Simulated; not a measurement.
# Gd4Sn2S10, a composed functional: a self-consistent calculation at fixed positions

Program: an electronic-structure code (development build), plane waves with its own PAW datasets. The cell is strained, with displaced atoms. It was generated, and needn't be a real material.

## Input

Lengths are in Å, energies in eV and positions fractional. Keys for the starting density, mixing and convergence are left out.

```yaml
crystal:
  lattice:
    - [7.720404, -0.091883, -0.038295]
    - [-0.134147, 11.283631, 0.186642]
    - [-0.018926, 0.063179, 3.828933]
  atoms:
    - { symbol: Gd, position: [0.474336, 0.171744, 0.486251] }
    - { symbol: Gd, position: [0.530187, 0.834443, 0.479525] }
    - { symbol: Gd, position: [0.963125, 0.333562, 0.484818] }
    - { symbol: Gd, position: [0.081702, 0.659452, 0.486293] }
    - { symbol: Sn, position: [0.004376, 0.990922, 0.061936] }
    - { symbol: Sn, position: [0.516181, 0.496501, 0.989984] }
    - { symbol: S, position: [0.807441, 0.102207, 0.535712] }
    - { symbol: S, position: [0.160803, 0.904888, 0.477153] }
    - { symbol: S, position: [0.322176, 0.414038, 0.551341] }
    - { symbol: S, position: [0.704936, 0.607666, 0.512445] }
    - { symbol: S, position: [0.178665, 0.200996, 0.008374] }
    - { symbol: S, position: [0.834525, 0.805937, 0.967755] }
    - { symbol: S, position: [0.641094, 0.302098, 0.941395] }
    - { symbol: S, position: [0.328145, 0.695328, 0.972508] }
    - { symbol: S, position: [0.502105, 0.993693, 0.955123] }
    - { symbol: S, position: [0.985392, 0.488587, 0.996461] }
kpoints:
  mp_grid: { grid: [3, 2, 5], shift: [0.5, 0.5, 0.0] }
magnetization:
  spin_polarized: false
scf:
  occupations: { method: gaussian, width: 0.0767 }
  lower_state_search: "off"
hamiltonian:
  pseudopotentials: { kind: paw }
  xc: { exchange: { slater: 0.63, rpbe: 0.37 }, correlation: pbesol }
basis:
  ecutwfc: 420
```

## Result

- Free energy: -57253.1548 eV per cell, -3578.3222 eV per atom (its zero depends on the PAW datasets)
- Energy extrapolated to zero smearing: -57252.8463 eV per cell
- Valence electrons: 160
- k-points at the start of the run: 15
- Spin: not polarised

Electrons near each atom are the smooth valence density's integral over a sphere (radii in Å: Gd 1.40, Sn 1.40, S 1.32). The spheres may overlap, only waves up to 11 Å⁻¹ are summed, and the values aren't ionic charges.

| Atom | Electrons |
|---|---|
| Gd 1 | 15.89 |
| Gd 2 | 15.85 |
| Gd 3 | 15.88 |
| Gd 4 | 15.84 |
| Sn 5 | 12.38 |
| Sn 6 | 12.26 |
| S 7 | 5.24 |
| S 8 | 5.46 |
| S 9 | 5.29 |
| S 10 | 5.20 |
| S 11 | 5.21 |
| S 12 | 5.23 |
| S 13 | 5.38 |
| S 14 | 5.35 |
| S 15 | 5.36 |
| S 16 | 5.38 |

Long-wave Fourier components of the smooth valence density, as its integral over the cell times exp(-iG·r), in electrons:

| h k l | d, Å | Re | Im |
|---|---|---|---|
| 0 1 0 | 11.277 | -1.17 | -0.12 |
| 1 0 0 | 7.718 | -1.96 | -2.28 |
| 1 -1 0 | 6.441 | -10.2 | 0.60 |
| 1 1 0 | 6.301 | -1.75 | 2.26 |
| 0 2 0 | 5.638 | -5.37 | 2.49 |
| 1 -2 0 | 4.605 | 10.6 | 0.56 |
| 1 2 0 | 4.503 | -4.48 | 3.36 |
| 2 0 0 | 3.859 | 51.4 | -7.92 |
| 0 0 1 | 3.827 | -24.1 | -2.72 |
| 0 3 0 | 3.759 | -0.40 | 4.04 |
| 2 -1 0 | 3.678 | -12.2 | 6.90 |
| 0 1 1 | 3.661 | 1.36 | -4.35 |
| 2 1 0 | 3.625 | 17.9 | -3.21 |
| 0 1 -1 | 3.588 | -1.47 | 5.04 |

This state isn't known to be the ground state.
